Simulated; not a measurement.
# Cu4Sb2, r2SCAN: a self-consistent calculation at fixed positions

Program: an electronic-structure code (development build), plane waves with its own PAW datasets. The cell is strained, with displaced atoms. It was generated, and needn't be a real material.

## Input

Lengths are in Å, energies in eV and positions fractional. Keys for the starting density, mixing and convergence are left out.

```yaml
crystal:
  lattice:
    - [3.8936, 0.002298, 0.01453]
    - [0.002298, 3.874451, -0.030211]
    - [0.022171, -0.046097, 5.882373]
  atoms:
    - { symbol: Cu, position: [0.00683, 0.983878, 0.046994] }
    - { symbol: Cu, position: [0.555123, 0.490419, 0.985321] }
    - { symbol: Sb, position: [0.456008, 0.978625, 0.681067] }
    - { symbol: Sb, position: [0.964878, 0.484034, 0.295212] }
    - { symbol: Cu, position: [0.492848, 0.064396, 0.328698] }
    - { symbol: Cu, position: [0.024757, 0.538046, 0.732804] }
kpoints:
  mp_grid: { grid: [5, 5, 3], shift: [0.5, 0.0, 0.5] }
magnetization:
  spin_polarized: false
scf:
  occupations: { method: gaussian, width: 0.227 }
  lower_state_search: "off"
hamiltonian:
  pseudopotentials: { kind: paw }
  xc: r2scan
basis:
  ecutwfc: 500
```

## Result

- Free energy: -39520.8848 eV per cell, -6586.8141 eV per atom (its zero depends on the PAW datasets)
- Energy extrapolated to zero smearing: -39520.8698 eV per cell
- Valence electrons: 106
- k-points at the start of the run: 38
- Spin: not polarised

Electrons near each atom are the smooth valence density's integral over a sphere (radii in Å: Cu 1.40, Sb 1.40). The spheres may overlap, only waves up to 11 Å⁻¹ are summed, and the values aren't ionic charges.

| Atom | Electrons |
|---|---|
| Cu 1 | 18.95 |
| Cu 2 | 18.91 |
| Sb 3 | 13.53 |
| Sb 4 | 13.47 |
| Cu 5 | 19.24 |
| Cu 6 | 18.89 |

Long-wave Fourier components of the smooth valence density, as its integral over the cell times exp(-iG·r), in electrons:

| h k l | d, Å | Re | Im |
|---|---|---|---|
| 0 0 1 | 5.882 | 15.1 | -2.16 |
| 1 0 0 | 3.893 | 0.91 | 0.99 |
| 0 1 0 | 3.874 | -0.93 | -1.50 |
| 0 1 -1 | 3.259 | 3.38 | 17.8 |
| 1 0 1 | 3.258 | 12.5 | 10.8 |
| 1 0 -1 | 3.235 | 1.69 | 0.30 |
| 0 1 1 | 3.212 | -17.2 | -12.3 |
| 0 0 2 | 2.941 | -8.80 | 1.66 |
| 1 1 0 | 2.748 | -14.0 | 1.35 |
| 1 -1 0 | 2.744 | -16.2 | -17.0 |
| 1 -1 1 | 2.503 | 33.1 | -8.45 |
| 1 1 -1 | 2.495 | 37.4 | -0.53 |
| 1 1 1 | 2.484 | 37.4 | -7.20 |
| 1 -1 -1 | 2.472 | 40.7 | 1.42 |

This state isn't known to be the ground state.
